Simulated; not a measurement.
# BiO9PbNb2, r2SCAN: a self-consistent calculation at fixed positions

Program: an electronic-structure code (development build), plane waves with its own PAW datasets. The cell is a crystal's, with a point defect. It was generated, and needn't be a real material.

## Input

Lengths are in Å, energies in eV and positions fractional. Keys for the starting density, mixing and convergence are left out.

```yaml
crystal:
  lattice:
    - [-2.775421, 2.771213, 0.004832]
    - [2.757998, 0.00503, 12.806813]
    - [2.762696, 2.758513, 7.4e-05]
  atoms:
    - { symbol: Bi, position: [0.194922, 0.406868, 0.790068] }
    - { symbol: O, position: [0.26867, 0.502653, 0.247634] }
    - { symbol: O, position: [0.480659, 0.996407, 0.450194] }
    - { symbol: Pb, position: [0.028358, 0.01036, 0.007869] }
    - { symbol: O, position: [0.118304, 0.166772, 0.449279] }
    - { symbol: O, position: [0.407098, 0.828233, 0.117692] }
    - { symbol: Nb, position: [0.40846, 0.824749, 0.605423] }
    - { symbol: Nb, position: [0.573051, 0.18167, 0.433991] }
    - { symbol: O, position: [0.305926, 0.637852, 0.675023] }
    - { symbol: O, position: [0.692638, 0.359686, 0.32264] }
    - { symbol: O, position: [0.880509, 0.828007, 0.576342] }
    - { symbol: O, position: [0.530492, 0.178333, 0.904479] }
    - { symbol: O, position: [0.748599, 0.501375, 0.744468] }
kpoints:
  mp_grid: { grid: [5, 2, 5], shift: [0.5, 0.5, 0.0] }
magnetization:
  spin_polarized: false
scf:
  occupations: { method: fermi_dirac }
  lower_state_search: "off"
hamiltonian:
  pseudopotentials: { kind: paw }
  xc: r2scan
basis:
  ecutwfc: 500
```

## Result

- Free energy: -38568.9050 eV per cell, -2966.8388 eV per atom (its zero depends on the PAW datasets)
- Energy extrapolated to zero smearing: -38568.7441 eV per cell
- Valence electrons: 109
- k-points at the start of the run: 25
- Spin: not polarised

Electrons near each atom are the smooth valence density's integral over a sphere (radii in Å: Bi 1.40, O 0.95, Pb 1.40, Nb 1.40). The spheres may overlap, only waves up to 11 Å⁻¹ are summed, and the values aren't ionic charges.

| Atom | Electrons |
|---|---|
| Bi 1 | 12.55 |
| O 2 | 5.35 |
| O 3 | 5.63 |
| Pb 4 | 11.75 |
| O 5 | 5.86 |
| O 6 | 5.79 |
| Nb 7 | 11.76 |
| Nb 8 | 12.04 |
| O 9 | 5.23 |
| O 10 | 5.45 |
| O 11 | 5.79 |
| O 12 | 5.82 |
| O 13 | 5.35 |

Long-wave Fourier components of the smooth valence density, as its integral over the cell times exp(-iG·r), in electrons:

| h k l | d, Å | Re | Im |
|---|---|---|---|
| 0 1 0 | 12.809 | 9.58 | -8.69 |
| 0 2 0 | 6.405 | 5.45 | 10.5 |
| 0 3 0 | 4.270 | -22.4 | -9.87 |
| 1 0 0 | 3.878 | -13.0 | -13.8 |
| 1 -1 0 | 3.875 | -9.39 | 4.82 |
| 0 1 1 | 3.860 | -8.73 | -10.1 |
| 0 0 1 | 3.860 | -13.3 | 9.06 |
| 1 1 0 | 3.567 | 3.65 | 2.53 |
| 1 -2 0 | 3.561 | 12.5 | -6.29 |
| 0 2 1 | 3.551 | 9.68 | 1.97 |
| 0 1 -1 | 3.551 | 4.81 | 7.24 |
| 0 4 0 | 3.202 | -3.34 | 3.69 |
| 1 2 0 | 3.118 | 14.0 | -2.51 |
| 1 -3 0 | 3.111 | 19.3 | 5.54 |

This state isn't known to be the ground state.
